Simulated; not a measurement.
# RbS2, r2SCAN: a self-consistent calculation at fixed positions

Program: an electronic-structure code (development build), plane waves with its own PAW datasets. The cell is a crystal's, with a point defect. It was generated, and needn't be a real material.

## Input

Lengths are in Å, energies in eV and positions fractional. Keys for the starting density, mixing and convergence are left out.

```yaml
crystal:
  lattice:
    - [1.965587, 3.454134, 0.004128]
    - [-1.983376, 3.464405, 0.019876]
    - [-0.025122, -2.278848, 7.736409]
  atoms:
    - { symbol: Rb, position: [0.945117, 0.046194, 0.979718] }
    - { symbol: S, position: [0.262582, 0.20798, 0.691313] }
    - { symbol: S, position: [0.703908, 0.812759, 0.315807] }
kpoints:
  mp_grid: { grid: [5, 5, 3], shift: [0.5, 0.5, 0.5] }
magnetization:
  spin_polarized: false
scf:
  occupations: { method: fermi_dirac }
  lower_state_search: "off"
hamiltonian:
  pseudopotentials: { kind: paw }
  xc: r2scan
basis:
  ecutwfc: 500
```

## Result

- Free energy: -5087.0802 eV per cell, -1695.6934 eV per atom (its zero depends on the PAW datasets)
- Energy extrapolated to zero smearing: -5086.9373 eV per cell
- Valence electrons: 21
- k-points at the start of the run: 38
- Spin: not polarised

Electrons near each atom are the smooth valence density's integral over a sphere (radii in Å: Rb 1.40, S 1.32). The spheres may overlap, only waves up to 11 Å⁻¹ are summed, and the values aren't ionic charges.

| Atom | Electrons |
|---|---|
| Rb 1 | 7.49 |
| S 2 | 4.87 |
| S 3 | 4.79 |

Long-wave Fourier components of the smooth valence density, as its integral over the cell times exp(-iG·r), in electrons:

| h k l | d, Å | Re | Im |
|---|---|---|---|
| 0 0 1 | 7.744 | 3.49 | 1.09 |
| 0 0 2 | 3.872 | 0.03 | 1.56 |
| 1 1 -1 | 3.418 | 6.33 | -0.24 |
| 0 1 0 | 3.405 | 6.60 | -1.54 |
| 1 0 0 | 3.384 | 3.37 | 1.47 |
| 1 1 0 | 3.322 | -1.15 | 0.02 |
| 0 1 -1 | 3.287 | -1.54 | -1.64 |
| 1 0 -1 | 3.286 | -0.36 | 0.38 |
| 0 1 1 | 2.971 | 7.86 | -1.00 |
| 1 1 -2 | 2.963 | 8.06 | -0.47 |
| 1 0 1 | 2.944 | 8.37 | 2.23 |
| 1 1 1 | 2.784 | 5.79 | 0.68 |
| 1 0 -2 | 2.760 | 7.11 | 0.87 |
| 0 1 -2 | 2.750 | 4.90 | -1.91 |

This state isn't known to be the ground state.
